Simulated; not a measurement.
# Br4F16Rb4, r2SCAN: a self-consistent calculation at fixed positions

Program: an electronic-structure code (development build), plane waves with its own PAW datasets. The cell is a crystal's, with a point defect. It was generated, and needn't be a real material.

## Input

Lengths are in Å, energies in eV and positions fractional. Keys for the starting density, mixing and convergence are left out.

```yaml
crystal:
  lattice:
    - [-3.129498, 9.764573, 5.783695]
    - [6.407137, -0.001149, 0.083797]
    - [3.127199, 3.30143, -5.862199]
  atoms:
    - { symbol: Br, position: [0.26719, 0.98264, 0.245711] }
    - { symbol: F, position: [0.74192, 0.98988, 0.746815] }
    - { symbol: Br, position: [0.001451, 0.505217, 0.01213] }
    - { symbol: Br, position: [0.507656, 0.503517, 0.487398] }
    - { symbol: F, position: [0.37848, 0.269399, 0.154463] }
    - { symbol: F, position: [0.870306, 0.259005, 0.621175] }
    - { symbol: F, position: [0.149001, 0.500898, 0.864758] }
    - { symbol: F, position: [0.649045, 0.471496, 0.375473] }
    - { symbol: F, position: [0.229013, 0.987596, 0.987351] }
    - { symbol: F, position: [0.742776, 0.976464, 0.506245] }
    - { symbol: F, position: [0.49109, 0.742367, 0.225663] }
    - { symbol: Br, position: [0.005556, 0.784642, 0.73281] }
    - { symbol: F, position: [0.368986, 0.538218, 0.567528] }
    - { symbol: F, position: [0.857483, 0.488981, 0.106808] }
    - { symbol: F, position: [0.120078, 0.758441, 0.340774] }
    - { symbol: F, position: [0.628155, 0.717974, 0.820281] }
    - { symbol: F, position: [0.017365, 0.214806, 0.253985] }
    - { symbol: F, position: [0.516296, 0.231894, 0.758576] }
    - { symbol: F, position: [0.262152, 0.059009, 0.491813] }
    - { symbol: F, position: [0.767672, 0.077681, 0.991066] }
    - { symbol: Rb, position: [0.012402, 0.010458, 0.035612] }
    - { symbol: Rb, position: [0.497029, 0.012054, 0.510434] }
    - { symbol: Rb, position: [0.241522, 0.483272, 0.240087] }
    - { symbol: Rb, position: [0.740434, 0.519736, 0.776466] }
kpoints:
  mp_grid: { grid: [2, 3, 3], shift: [0.5, 0.0, 0.5] }
magnetization:
  spin_polarized: false
scf:
  occupations: { method: gaussian, width: 0.241 }
  lower_state_search: "off"
hamiltonian:
  pseudopotentials: { kind: paw }
  xc: r2scan
total_charge: -2
basis:
  ecutwfc: 500
```

## Result

- Free energy: -37217.1727 eV per cell, -1550.7155 eV per atom (its zero depends on the PAW datasets)
- Energy extrapolated to zero smearing: -37216.9796 eV per cell
- Valence electrons: 178
- k-points at the start of the run: 9
- Spin: not polarised

Electrons near each atom are the smooth valence density's integral over a sphere (radii in Å: Br 1.40, F 0.96, Rb 1.40). The spheres may overlap, only waves up to 11 Å⁻¹ are summed, and the values aren't ionic charges.

| Atom | Electrons |
|---|---|
| Br 1 | 6.60 |
| F 2 | 6.43 |
| Br 3 | 6.62 |
| Br 4 | 6.33 |
| F 5 | 6.71 |
| F 6 | 6.55 |
| F 7 | 6.66 |
| F 8 | 6.61 |
| F 9 | 6.70 |
| F 10 | 6.57 |
| F 11 | 6.66 |
| Br 12 | 6.35 |
| F 13 | 6.69 |
| F 14 | 6.67 |
| F 15 | 6.70 |
| F 16 | 6.66 |
| F 17 | 6.73 |
| F 18 | 6.64 |
| F 19 | 6.67 |
| F 20 | 6.59 |
| Rb 21 | 7.55 |
| Rb 22 | 7.51 |
| Rb 23 | 7.54 |
| Rb 24 | 7.63 |

Long-wave Fourier components of the smooth valence density, as its integral over the cell times exp(-iG·r), in electrons:

| h k l | d, Å | Re | Im |
|---|---|---|---|
| 1 0 0 | 11.365 | -0.93 | 0.48 |
| 0 0 1 | 6.761 | -0.84 | -2.41 |
| 1 0 -1 | 5.883 | 56.5 | 2.86 |
| 1 0 1 | 5.741 | -3.53 | -4.10 |
| 0 1 0 | 5.688 | 1.46 | -5.08 |
| 2 0 0 | 5.682 | -8.49 | -4.53 |
| 1 -1 0 | 5.625 | 1.80 | 0.73 |
| 1 -1 -1 | 5.565 | 0.12 | 0.34 |
| 0 1 1 | 5.564 | -5.21 | 1.38 |
| 1 1 0 | 4.678 | 5.41 | -2.56 |
| 2 -1 -1 | 4.576 | 7.03 | 2.13 |
| 2 -1 0 | 4.574 | -31.9 | -0.92 |
| 1 1 1 | 4.573 | -28.8 | -7.40 |
| 2 0 -1 | 4.411 | -6.08 | 3.56 |

This state isn't known to be the ground state.
